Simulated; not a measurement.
# Y2H2O2, PBE: a self-consistent calculation at fixed positions

Program: an electronic-structure code (development build), plane waves with its own PAW datasets. The cell is a known structure type with other elements put in, at an estimated volume. It was generated, and needn't be a real material.

## Input

Lengths are in Å, energies in eV and positions fractional. Keys for the starting density, mixing and convergence are left out.

```yaml
crystal:
  lattice:
    - [3.433995, 0.0, 0.0]
    - [0.0, 3.433995, 0.0]
    - [0.0, 0.0, 5.80427]
  atoms:
    - { symbol: "Y", position: [0.0, 0.5, 0.18] }
    - { symbol: "Y", position: [0.5, 0.0, 0.82] }
    - { symbol: H, position: [0.0, 0.0, 0.0] }
    - { symbol: H, position: [0.5, 0.5, 0.0] }
    - { symbol: O, position: [0.0, 0.5, 0.64] }
    - { symbol: O, position: [0.5, 0.0, 0.36] }
kpoints:
  mp_grid: { grid: [5, 5, 3], shift: [0.0, 0.0, 0.0] }
magnetization:
  spin_polarized: false
scf:
  occupations: { method: tetrahedron }
  lower_state_search: "off"
hamiltonian:
  pseudopotentials: { kind: paw }
  xc: pbe
basis:
  ecutwfc: 420
```

## Result

- Free energy: -8868.1937 eV per cell, -1478.0323 eV per atom (its zero depends on the PAW datasets)
- Valence electrons: 36
- k-points at the start of the run: 12
- Spin: not polarised

Electrons near each atom are the smooth valence density's integral over a sphere (radii in Å: Y 1.40, H 0.66, O 0.95). The spheres may overlap, only waves up to 11 Å⁻¹ are summed, and the values aren't ionic charges.

| Atom | Electrons |
|---|---|
| Y 1 | 8.99 |
| Y 2 | 8.99 |
| H 3 | 0.82 |
| H 4 | 0.82 |
| O 5 | 5.50 |
| O 6 | 5.50 |

Long-wave Fourier components of the smooth valence density, as its integral over the cell times exp(-iG·r), in electrons:

| h k l | d, Å | Re | Im |
|---|---|---|---|
| 0 0 1 | 5.804 | 1.93 | 0.00 |
| 0 1 1 | 2.955 | 0.00 | 2.41 |
| 0 1 -1 | 2.955 | 0.00 | -2.41 |
| 1 0 1 | 2.955 | 0.00 | -2.41 |
| 1 0 -1 | 2.955 | 0.00 | 2.41 |
| 0 0 2 | 2.902 | -6.57 | 0.00 |
| 1 1 0 | 2.428 | -14.1 | 0.00 |
| 1 -1 0 | 2.428 | -14.1 | 0.00 |
| 1 1 1 | 2.240 | 2.58 | 0.00 |
| 1 1 -1 | 2.240 | 2.58 | 0.00 |
| 1 -1 1 | 2.240 | 2.58 | 0.00 |
| 1 -1 -1 | 2.240 | 2.58 | 0.00 |
| 0 1 2 | 2.217 | 0.00 | 12.1 |
| 0 1 -2 | 2.217 | 0.00 | -12.1 |

This state isn't known to be the ground state.
